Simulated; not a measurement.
# CuMn3N, r2SCAN +U: a self-consistent calculation at fixed positions

Program: an electronic-structure code (development build), plane waves with its own PAW datasets. The cell is a known structure type with other elements put in, then strained and with its atoms displaced. It was generated, and needn't be a real material.

## Input

Lengths are in Å, energies in eV and positions fractional. Keys for the starting density, mixing and convergence are left out.

```yaml
crystal:
  lattice:
    - [3.887712, -0.017022, -0.000649]
    - [-0.017022, 3.911771, 0.001435]
    - [-0.000649, 0.001435, 3.853557]
  atoms:
    - { symbol: Cu, position: [0.996009, 0.023506, 0.001575] }
    - { symbol: Mn, position: [0.997249, 0.501627, 0.496954] }
    - { symbol: Mn, position: [0.507567, 0.007468, 0.497295] }
    - { symbol: Mn, position: [0.484545, 0.512723, 0.985771] }
    - { symbol: "N", position: [0.495178, 0.455899, 0.48568] }
kpoints:
  mp_grid: { grid: [5, 5, 5], shift: [0.0, 0.0, 0.0] }
magnetization:
  spin_polarized: false
scf:
  occupations: { method: fermi_dirac }
  lower_state_search: "off"
hamiltonian:
  pseudopotentials: { kind: paw }
  xc: r2scan
  hubbard:
    projectors: all-electron-ortho-atomic
    sites:
      - { species: Cu, l: d, u: 3.64, j: 0.79 }
      - { species: Mn, l: d, u: 2.94, j: 0.44 }
basis:
  ecutwfc: 500
```

## Result

- Free energy: -18717.2495 eV per cell, -3743.4499 eV per atom (its zero depends on the PAW datasets)
- Energy extrapolated to zero smearing: -18717.1948 eV per cell
- Valence electrons: 69
- k-points at the start of the run: 63
- Spin: not polarised

Electrons near each atom are the smooth valence density's integral over a sphere (radii in Å: Cu 1.40, Mn 1.40, N 1.02). The spheres may overlap, only waves up to 11 Å⁻¹ are summed, and the values aren't ionic charges.

| Atom | Electrons |
|---|---|
| Cu 1 | 18.65 |
| Mn 2 | 14.91 |
| Mn 3 | 15.07 |
| Mn 4 | 14.91 |
| N 5 | 5.24 |

Eigenvalues of the Hubbard occupation matrices (for one spin):

- Cu 1 3d: 0.97 0.97 0.97 0.99 0.99
- Mn 2 3d: 0.29 0.52 0.54 0.66 0.93
- Mn 3 3d: 0.29 0.53 0.54 0.64 0.93
- Mn 4 3d: 0.28 0.53 0.55 0.64 0.93

Long-wave Fourier components of the smooth valence density, as its integral over the cell times exp(-iG·r), in electrons:

| h k l | d, Å | Re | Im |
|---|---|---|---|
| 0 1 0 | 3.912 | 0.36 | -2.92 |
| 1 0 0 | 3.888 | 0.45 | -0.10 |
| 0 0 1 | 3.854 | 0.38 | 0.14 |
| 1 -1 0 | 2.769 | 6.81 | 3.11 |
| 0 1 1 | 2.746 | 6.86 | -0.78 |
| 1 1 0 | 2.745 | 7.04 | 0.28 |
| 0 1 -1 | 2.744 | 7.21 | 0.68 |
| 1 0 -1 | 2.737 | 7.19 | -0.38 |
| 1 0 1 | 2.736 | 7.38 | -1.90 |
| 1 -1 -1 | 2.250 | 34.9 | 3.75 |
| 1 -1 1 | 2.248 | 34.5 | 5.15 |
| 1 1 1 | 2.236 | 34.8 | -2.16 |
| 1 1 -1 | 2.236 | 34.7 | -3.57 |
| 0 2 0 | 1.956 | 34.3 | -4.22 |

This state isn't known to be the ground state.
